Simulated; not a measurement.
# Ga3LaPd2, r2SCAN with spin-orbit coupling: a self-consistent calculation at fixed positions

Program: an electronic-structure code (development build), plane waves with its own PAW datasets. The cell matches entry 1527127 of the Crystallography Open Database, at 1.032 times its volume per atom.

## Input

Lengths are in Å, energies in eV and positions fractional. Keys for the starting density, mixing and convergence are left out.

```yaml
crystal:
  lattice:
    - [5.500628, 0.0, 0.0]
    - [-2.750314, 4.763684, 0.0]
    - [0.0, 0.0, 4.320399]
  atoms:
    - { symbol: Ga, position: [0.5, 0.0, 0.5] }
    - { symbol: Ga, position: [0.5, 0.5, 0.5] }
    - { symbol: Ga, position: [0.0, 0.5, 0.5] }
    - { symbol: La, position: [0.0, 0.0, 0.0] }
    - { symbol: Pd, position: [0.3333, 0.6667, 0.0] }
    - { symbol: Pd, position: [0.6666, 0.3333, 0.0] }
kpoints:
  mp_grid: { grid: [4, 4, 4], shift: [0.0, 0.0, 0.5] }
magnetization:
  noncollinear: true
  spin_orbit: true
scf:
  occupations: { method: fermi_dirac }
hamiltonian:
  pseudopotentials: { kind: paw_fr }
  xc: r2scan
basis:
  ecutwfc: 500
```

## Result

- Free energy: -31575.7877 eV per cell, -5262.6313 eV per atom (its zero depends on the PAW datasets)
- Energy extrapolated to zero smearing: -31575.7332 eV per cell
- Valence electrons: 86
- k-points at the start of the run: 14
- Spin: spinor wavefunctions, with every site's spin moment under 0.01 μB

Electrons near each atom are the smooth valence density's integral over a sphere (radii in Å: Ga 1.40, La 1.40, Pd 1.40). The spheres may overlap, only waves up to 11 Å⁻¹ are summed, and the values aren't ionic charges.

| Atom | Electrons |
|---|---|
| Ga 1 | 12.11 |
| Ga 2 | 12.11 |
| Ga 3 | 12.11 |
| La 4 | 8.12 |
| Pd 5 | 17.44 |
| Pd 6 | 17.44 |

Long-wave Fourier components of the smooth valence density, as its integral over the cell times exp(-iG·r), in electrons:

| h k l | d, Å | Re | Im |
|---|---|---|---|
| 0 1 0 | 4.764 | -19.1 | 0.00 |
| 1 0 0 | 4.764 | -19.1 | 0.00 |
| 1 -1 0 | 4.764 | -19.1 | 0.00 |
| 0 0 1 | 4.320 | 3.36 | 0.00 |
| 0 1 1 | 3.200 | 1.52 | 0.00 |
| 0 1 -1 | 3.200 | 1.52 | 0.00 |
| 1 0 1 | 3.200 | 1.51 | 0.00 |
| 1 0 -1 | 3.200 | 1.51 | 0.00 |
| 1 -1 1 | 3.200 | 1.51 | 0.00 |
| 1 -1 -1 | 3.200 | 1.51 | 0.00 |
| 1 1 0 | 2.750 | 16.3 | 0.01 |
| 1 -2 0 | 2.750 | 16.3 | 0.01 |
| 2 -1 0 | 2.750 | 16.3 | 0.01 |
| 0 2 0 | 2.382 | 16.7 | 0.00 |

This state isn't known to be the ground state.
